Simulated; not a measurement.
# S2CoSc, a composed functional: a self-consistent calculation at fixed positions

Program: an electronic-structure code (development build), plane waves with its own PAW datasets. The cell is a known structure type with other elements put in, then strained and with its atoms displaced. It was generated, and needn't be a real material.

## Input

Lengths are in Å, energies in eV and positions fractional. Keys for the starting density, mixing and convergence are left out.

```yaml
crystal:
  lattice:
    - [1.815597, 3.149228, 0.000945]
    - [-1.809438, 3.145672, 0.002918]
    - [-0.003224, 0.003643, 5.878576]
  atoms:
    - { symbol: S, position: [0.320225, 0.338984, 0.768693] }
    - { symbol: S, position: [0.674939, 0.655294, 0.254062] }
    - { symbol: Co, position: [0.330004, 0.340189, 0.408292], spin: 3.0 }
    - { symbol: Sc, position: [0.990085, 0.9991, 0.002562] }
kpoints:
  mp_grid: { grid: [6, 6, 3], shift: [0, 0, 0] }
magnetization:
  spin_polarized: true
scf:
  occupations: { method: fermi_dirac, width: 0.0626 }
hamiltonian:
  pseudopotentials: { kind: paw }
  xc:
    exchange: pbe
    correlation: pbe
    exx: { coeff: 0.217, omega: 0.217 }
basis:
  ecutwfc: 420
```

## Result

- Free energy: -9070.9013 eV per cell, -2267.7253 eV per atom (its zero depends on the PAW datasets)
- Energy extrapolated to zero smearing: -9070.9013 eV per cell
- Valence electrons: 40
- k-points at the start of the run: 56
- Spin: collinear
- Total spin moment of the cell: about 2.0 μB

Electrons near each atom are the smooth valence density's integral over a sphere (radii in Å: S 1.32, Co 1.39, Sc 1.40). The spheres may overlap, only waves up to 11 Å⁻¹ are summed, and the values aren't ionic charges. The spin moments are the program's own, from other spheres that don't overlap.

| Atom | Electrons | Spin moment, μB |
|---|---|---|
| S 1 | 5.65 | 0.02 |
| S 2 | 5.72 | 0.04 |
| Co 3 | 16.90 | 1.82 |
| Sc 4 | 9.71 | 0.00 |

Long-wave Fourier components of the smooth valence density, as its integral over the cell times exp(-iG·r), in electrons:

| h k l | d, Å | Re | Im |
|---|---|---|---|
| 0 0 1 | 5.879 | -3.39 | -8.56 |
| 1 1 0 | 3.147 | -2.69 | 11.6 |
| 1 0 0 | 3.144 | -2.28 | -10.9 |
| 0 1 0 | 3.139 | -3.59 | -10.9 |
| 0 0 2 | 2.939 | 6.11 | 11.9 |
| 1 1 1 | 2.776 | 12.4 | -5.23 |
| 1 1 -1 | 2.773 | 8.67 | -11.1 |
| 1 0 -1 | 2.773 | 12.3 | 5.78 |
| 1 0 1 | 2.772 | 8.93 | 12.1 |
| 0 1 1 | 2.771 | 9.38 | 11.8 |
| 0 1 -1 | 2.767 | 12.9 | 4.74 |
| 1 1 2 | 2.150 | -4.86 | -0.82 |
| 1 0 -2 | 2.147 | -5.06 | 1.42 |
| 0 1 2 | 2.147 | 11.5 | -8.76 |

This state isn't known to be the ground state.
